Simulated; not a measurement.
# RbNbO3, BLYP: a self-consistent calculation at fixed positions

Program: an electronic-structure code (development build), plane waves with its own PAW datasets. The cell is strained, with displaced atoms. It was generated, and needn't be a real material.

## Input

Lengths are in Å, energies in eV and positions fractional. Keys for the starting density, mixing and convergence are left out.

```yaml
crystal:
  lattice:
    - [-4.099003, 0.001665, 0.000152]
    - [0.001102, -2.98834, 3.010269]
    - [-0.001325, 2.98724, 3.009177]
  atoms:
    - { symbol: Rb, position: [0.999499, 0.041691, 0.036163] }
    - { symbol: Nb, position: [0.532637, 0.525045, 0.529958] }
    - { symbol: O, position: [0.013005, 0.558144, 0.589008] }
    - { symbol: O, position: [0.482778, 0.122094, 0.578481] }
    - { symbol: O, position: [0.493443, 0.514508, 0.056079] }
kpoints:
  mp_grid: { grid: [5, 4, 4], shift: [0.0, 0.0, 0.0] }
magnetization:
  spin_polarized: false
scf:
  occupations: { method: fermi_dirac }
  lower_state_search: "off"
hamiltonian:
  pseudopotentials: { kind: paw }
  xc: blyp
basis:
  ecutwfc: 420
```

## Result

- Free energy: -9557.5901 eV per cell, -1911.5180 eV per atom (its zero depends on the PAW datasets)
- Energy extrapolated to zero smearing: -9557.5901 eV per cell
- Valence electrons: 40
- k-points at the start of the run: 42
- Spin: not polarised

Electrons near each atom are the smooth valence density's integral over a sphere (radii in Å: Rb 1.40, Nb 1.40, O 0.95). The spheres may overlap, only waves up to 11 Å⁻¹ are summed, and the values aren't ionic charges.

| Atom | Electrons |
|---|---|
| Rb 1 | 7.53 |
| Nb 2 | 11.97 |
| O 3 | 5.70 |
| O 4 | 5.81 |
| O 5 | 5.67 |

Long-wave Fourier components of the smooth valence density, as the integral over the cell of the density times exp(-iG·r), in electrons:

| h k l | d, Å | Re | Im |
|---|---|---|---|
| 0 1 0 | 4.242 | -9.50 | -1.48 |
| 0 0 1 | 4.240 | -7.01 | 3.76 |
| 1 0 0 | 4.099 | -7.83 | 0.57 |
| 0 1 1 | 3.010 | 7.25 | -1.50 |
| 0 1 -1 | 2.988 | 6.47 | 1.02 |
| 1 -1 0 | 2.948 | 7.74 | -3.43 |
| 1 0 1 | 2.948 | 6.23 | -1.00 |
| 1 1 0 | 2.947 | 6.94 | 1.16 |
| 1 0 -1 | 2.946 | 6.02 | -0.48 |
| 1 1 1 | 2.426 | 5.32 | -6.96 |
| 1 -1 -1 | 2.426 | 4.16 | 9.15 |
| 1 -1 1 | 2.415 | 8.87 | 0.91 |
| 1 1 -1 | 2.413 | 9.07 | 1.70 |
| 0 2 0 | 2.121 | 11.6 | -8.50 |

This state isn't known to be the ground state.
